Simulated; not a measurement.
# CdTe3, PBE0: a self-consistent calculation at fixed positions

Program: an electronic-structure code (development build), plane waves with its own PAW datasets. The cell is a known structure type with other elements put in, at an estimated volume, with no exact symmetry. It was generated, and needn't be a real material.

## Input

Lengths are in Å, energies in eV and positions fractional. Keys for the starting density, mixing and convergence are left out.

```yaml
crystal:
  lattice:
    - [6.19369723, -0.0429572, -0.01232765]
    - [-0.0429572, 6.08736988, -0.07812229]
    - [-0.01232765, -0.07812229, 6.12952532]
  atoms:
    - { symbol: Cd, position: [0.9403, 0.005736, 0.968297] }
    - { symbol: Te, position: [0.463529, 0.99069, 0.514789] }
    - { symbol: Te, position: [0.007029, 0.527821, 0.533505] }
    - { symbol: Te, position: [0.521633, 0.509143, 0.96941] }
kpoints:
  mp_grid: { grid: [2, 2, 2], shift: [0, 0, 0] }
magnetization:
  spin_polarized: false
scf:
  occupations: { method: fermi_dirac }
hamiltonian:
  pseudopotentials: { kind: paw }
  xc: pbe0
basis:
  ecutwfc: 420
```

## Result

The hybrid ran on the mesh above. Its free energy and density were then corrected to a 3×3×3 mesh, by adding the change that a PBE run showed between the two meshes.

- Free energy: -29201.7047 eV per cell, -7300.4262 eV per atom (its zero depends on the PAW datasets)
- Valence electrons: 68
- k-points at the start of the run: 8
- Spin: not polarised

Electrons near each atom are the smooth valence density's integral over a sphere (radii in Å: Cd 1.40, Te 1.40). The spheres may overlap, only waves up to 11 Å⁻¹ are summed, and the values aren't ionic charges.

| Atom | Electrons |
|---|---|
| Cd 1 | 18.38 |
| Te 2 | 13.74 |
| Te 3 | 13.73 |
| Te 4 | 13.72 |

Long-wave Fourier components of the smooth valence density, as its integral over the cell times exp(-iG·r), in electrons:

| h k l | d, Å | Re | Im |
|---|---|---|---|
| 1 0 0 | 6.193 | 3.26 | 4.67 |
| 0 0 1 | 6.128 | 3.77 | 10.3 |
| 0 1 0 | 6.085 | 4.26 | 3.35 |
| 0 1 -1 | 4.374 | 4.15 | -2.20 |
| 1 -1 0 | 4.372 | 3.05 | 1.91 |
| 1 0 -1 | 4.365 | 4.03 | 8.53 |
| 1 0 1 | 4.347 | 1.83 | 12.8 |
| 1 1 0 | 4.310 | 3.65 | 2.27 |
| 0 1 1 | 4.264 | 3.12 | -3.05 |
| 1 -1 1 | 3.585 | 43.9 | 9.69 |
| 1 1 -1 | 3.561 | 44.9 | 1.95 |
| 1 -1 -1 | 3.533 | 44.6 | 6.55 |
| 1 1 1 | 3.491 | 42.7 | 5.17 |
| 2 0 0 | 3.097 | 37.3 | 10.2 |

This state isn't known to be the ground state.
